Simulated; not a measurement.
# SbRhMn, PBE: a self-consistent calculation at fixed positions

Program: an electronic-structure code (development build), plane waves with its own PAW datasets. The cell matches entry 1538780 of the Crystallography Open Database, at 1.049 times its volume per atom.

## Input

Lengths are in Å, energies in eV and positions fractional. Keys for the starting density, mixing and convergence are left out.

```yaml
crystal:
  lattice:
    - [0.0, 3.121821, 3.121821]
    - [3.121821, 0.0, 3.121821]
    - [3.121821, 3.121821, 0.0]
  atoms:
    - { symbol: Sb, position: [0.0, 0.0, 0.0] }
    - { symbol: Rh, position: [0.25, 0.25, 0.25] }
    - { symbol: Mn, position: [0.5, 0.5, 0.5] }
kpoints:
  mp_grid: { grid: [5, 5, 5], shift: [0.0, 0.0, 0.0] }
magnetization:
  spin_polarized: false
scf:
  occupations: { method: fermi_dirac }
  lower_state_search: "off"
hamiltonian:
  pseudopotentials: { kind: paw }
  xc: pbe
basis:
  ecutwfc: 420
```

## Result

- Free energy: -16785.2717 eV per cell, -5595.0906 eV per atom (its zero depends on the PAW datasets)
- Energy extrapolated to zero smearing: -16785.1297 eV per cell
- Valence electrons: 47
- k-points at the start of the run: 10
- Spin: not polarised

Electrons near each atom are the smooth valence density's integral over a sphere (radii in Å: Sb 1.40, Rh 1.40, Mn 1.40). The spheres may overlap, only waves up to 11 Å⁻¹ are summed, and the values aren't ionic charges.

| Atom | Electrons |
|---|---|
| Sb 1 | 13.13 |
| Rh 2 | 16.31 |
| Mn 3 | 14.16 |

Long-wave Fourier components of the smooth valence density, as its integral over the cell times exp(-iG·r), in electrons:

| h k l | d, Å | Re | Im |
|---|---|---|---|
| 1 1 1 | 3.605 | -1.33 | 12.2 |
| 0 0 1 | 3.605 | -1.33 | -12.2 |
| 0 1 0 | 3.605 | -1.33 | -12.2 |
| 1 0 0 | 3.605 | -1.33 | -12.2 |
| 0 1 1 | 3.122 | 8.68 | 0.00 |
| 1 0 1 | 3.122 | 8.68 | 0.00 |
| 1 1 0 | 3.122 | 8.68 | 0.00 |
| 1 2 1 | 2.208 | 22.4 | 0.00 |
| 2 1 1 | 2.208 | 22.4 | 0.00 |
| 0 1 -1 | 2.208 | 22.4 | 0.00 |
| 1 0 -1 | 2.208 | 22.4 | 0.00 |
| 1 1 2 | 2.208 | 22.4 | 0.00 |
| 1 -1 0 | 2.208 | 22.4 | 0.00 |
| 0 2 1 | 1.883 | -1.63 | 5.93 |

This state isn't known to be the ground state.
